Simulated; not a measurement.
# CoSn7O16, PBE +U: a self-consistent calculation at fixed positions

Program: an electronic-structure code (development build), plane waves with its own PAW datasets. The cell is a crystal's, with a point defect. It was generated, and needn't be a real material.

## Input

Lengths are in Å, energies in eV and positions fractional. Keys for the starting density, mixing and convergence are left out.

```yaml
crystal:
  lattice:
    - [4.76299839, 4.76299839, 0.0]
    - [-4.76299839, 4.76299839, 0.0]
    - [0.0, 0.0, 6.28715787]
  atoms:
    - { symbol: Co, position: [0.0, 0.0, 0.0], spin: 5.0 }
    - { symbol: Sn, position: [0.0, 0.0, 0.5] }
    - { symbol: Sn, position: [0.5, 0.5, 0.0] }
    - { symbol: Sn, position: [0.5, 0.5, 0.5] }
    - { symbol: Sn, position: [0.5, 0.0, 0.25] }
    - { symbol: Sn, position: [0.5, 0.0, 0.75] }
    - { symbol: Sn, position: [0.0, 0.5, 0.25] }
    - { symbol: Sn, position: [0.0, 0.5, 0.75] }
    - { symbol: O, position: [0.316654809, 0.0, 0.0] }
    - { symbol: O, position: [0.304, 0.0, 0.5] }
    - { symbol: O, position: [0.804, 0.5, 0.0] }
    - { symbol: O, position: [0.804, 0.5, 0.5] }
    - { symbol: O, position: [0.683345191, 0.0, 0.0] }
    - { symbol: O, position: [0.696, 0.0, 0.5] }
    - { symbol: O, position: [0.196, 0.5, 0.0] }
    - { symbol: O, position: [0.196, 0.5, 0.5] }
    - { symbol: O, position: [0.5, 0.696, 0.25] }
    - { symbol: O, position: [0.5, 0.696, 0.75] }
    - { symbol: O, position: [0.0, 0.204139229, 0.26038167] }
    - { symbol: O, position: [0.0, 0.204139229, 0.73961833] }
    - { symbol: O, position: [0.5, 0.304, 0.25] }
    - { symbol: O, position: [0.5, 0.304, 0.75] }
    - { symbol: O, position: [0.0, 0.795860771, 0.26038167] }
    - { symbol: O, position: [0.0, 0.795860771, 0.73961833] }
kpoints:
  mp_grid: { grid: [3, 3, 3], shift: [0.0, 0.0, 0.5] }
magnetization:
  spin_polarized: true
scf:
  occupations: { method: gaussian, width: 0.0113 }
hamiltonian:
  pseudopotentials: { kind: paw }
  xc: pbe
  hubbard:
    projectors: all-electron-ortho-atomic
    sites: [{ species: Co, l: d, u_eff: 4.14 }]
basis:
  ecutwfc: 420
```

## Result

- Free energy: -56366.4497 eV per cell, -2348.6021 eV per atom (its zero depends on the PAW datasets)
- Energy extrapolated to zero smearing: -56366.4492 eV per cell
- Valence electrons: 211
- k-points at the start of the run: 8
- Spin: collinear

Electrons near each atom are the smooth valence density's integral over a sphere (radii in Å: Co 1.39, Sn 1.40, O 0.95). The spheres may overlap, only waves up to 11 Å⁻¹ are summed, and the values aren't ionic charges. The spin moments are the program's own, from other spheres that don't overlap.

| Atom | Electrons | Spin moment, μB |
|---|---|---|
| Co 1 | 16.18 | 2.26 |
| Sn 2 | 12.80 | 0.00 |
| Sn 3 | 12.77 | 0.00 |
| Sn 4 | 12.78 | 0.00 |
| Sn 5 | 12.90 | 0.00 |
| Sn 6 | 12.90 | 0.00 |
| Sn 7 | 12.90 | 0.00 |
| Sn 8 | 12.90 | 0.00 |
| O 9 | 5.72 | -0.13 |
| O 10 | 5.78 | -0.01 |
| O 11 | 5.78 | -0.01 |
| O 12 | 5.78 | -0.06 |
| O 13 | 5.72 | -0.13 |
| O 14 | 5.78 | -0.01 |
| O 15 | 5.78 | -0.01 |
| O 16 | 5.78 | -0.06 |
| O 17 | 5.79 | -0.01 |
| O 18 | 5.79 | -0.01 |
| O 19 | 5.71 | -0.13 |
| O 20 | 5.71 | -0.13 |
| O 21 | 5.79 | -0.01 |
| O 22 | 5.79 | -0.01 |
| O 23 | 5.71 | -0.13 |
| O 24 | 5.71 | -0.13 |

Eigenvalues of the Hubbard occupation matrices (spin up; spin down):

- Co 1 3d: 0.86 0.89 1.00 1.00 1.00; 0.06 0.16 0.17 1.00 1.00

Long-wave Fourier components of the smooth valence density, as its integral over the cell times exp(-iG·r), in electrons:

| h k l | d, Å | Re | Im |
|---|---|---|---|
| 0 1 0 | 6.736 | 2.45 | 0.00 |
| 1 0 0 | 6.736 | 2.72 | 0.00 |
| 0 0 1 | 6.287 | 2.17 | 0.00 |
| 1 1 0 | 4.763 | 2.04 | 0.00 |
| 1 -1 0 | 4.763 | 2.04 | 0.00 |
| 0 1 1 | 4.596 | 3.51 | 0.00 |
| 0 1 -1 | 4.596 | 3.51 | 0.00 |
| 1 0 1 | 4.596 | 1.76 | 0.00 |
| 1 0 -1 | 4.596 | 1.76 | 0.00 |
| 1 1 1 | 3.796 | 3.00 | 0.00 |
| 1 1 -1 | 3.796 | 3.00 | 0.00 |
| 1 -1 1 | 3.796 | 3.00 | 0.00 |
| 1 -1 -1 | 3.796 | 3.00 | 0.00 |
| 0 2 0 | 3.368 | 81.4 | 0.00 |

This state isn't known to be the ground state.
